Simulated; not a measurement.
# TbPt3, a composed functional: a self-consistent calculation at fixed positions

Program: an electronic-structure code (development build), plane waves with its own PAW datasets. The cell matches entry 2310231 of the Crystallography Open Database, at 0.961 times its volume per atom.

## Input

Lengths are in Å, energies in eV and positions fractional. Keys for the starting density, mixing and convergence are left out.

```yaml
crystal:
  lattice:
    - [4.03015603, 0.0, 0.0]
    - [0.0, 4.03015603, 0.0]
    - [0.0, 0.0, 4.03015603]
  atoms:
    - { symbol: Tb, position: [0.0, 0.0, 0.0], spin: 4.2 }
    - { symbol: Pt, position: [0.0, 0.5, 0.5] }
    - { symbol: Pt, position: [0.5, 0.0, 0.5] }
    - { symbol: Pt, position: [0.5, 0.5, 0.0] }
  symmetry: { detect: false, time_reversal: true }
kpoints:
  mp_grid: { grid: [3, 3, 3], shift: [0, 0, 0] }
magnetization:
  spin_polarized: true
scf:
  occupations: { method: fermi_dirac }
hamiltonian:
  pseudopotentials: { kind: paw }
  xc: { exchange: pbe, correlation: pbe, exx: { coeff: 0.059 } }
basis:
  ecutwfc: 420
```

## Result

The hybrid ran on the mesh above. Its free energy and density were then corrected to a 5×5×5 mesh, by adding the change that a PBE run showed between the two meshes.

- Free energy: -47516.0042 eV per cell, -11879.0011 eV per atom (its zero depends on the PAW datasets)
- Valence electrons: 73
- k-points at the start of the run: 14
- Spin: collinear
- Total spin moment of the cell: about 6.1 μB

Electrons near each atom are the smooth valence density's integral over a sphere (radii in Å: Tb 1.40, Pt 1.40). The spheres may overlap, only waves up to 11 Å⁻¹ are summed, and the values aren't ionic charges. The spin moments are the program's own, from other spheres that don't overlap.

| Atom | Electrons | Spin moment, μB |
|---|---|---|
| Tb 1 | 17.09 | 6.03 |
| Pt 2 | 17.13 | 0.02 |
| Pt 3 | 17.13 | 0.02 |
| Pt 4 | 17.13 | 0.02 |

Long-wave Fourier components of the smooth valence density, as its integral over the cell times exp(-iG·r), in electrons:

| h k l | d, Å | Re | Im |
|---|---|---|---|
| 0 0 1 | 4.030 | 0.51 | 0.00 |
| 0 1 0 | 4.030 | 0.51 | 0.00 |
| 1 0 0 | 4.030 | 0.51 | 0.00 |
| 0 1 1 | 2.850 | 0.69 | 0.00 |
| 0 1 -1 | 2.850 | 0.69 | 0.00 |
| 1 0 1 | 2.850 | 0.69 | 0.00 |
| 1 0 -1 | 2.850 | 0.69 | 0.00 |
| 1 1 0 | 2.850 | 0.69 | 0.00 |
| 1 -1 0 | 2.850 | 0.69 | 0.00 |
| 1 1 1 | 2.327 | 33.3 | 0.00 |
| 1 1 -1 | 2.327 | 33.3 | 0.00 |
| 1 -1 1 | 2.327 | 33.3 | 0.00 |
| 1 -1 -1 | 2.327 | 33.3 | 0.00 |
| 0 0 2 | 2.015 | 27.0 | 0.00 |

This state isn't known to be the ground state. An open f shell has many self-consistent states, and a run often ends in a higher one.
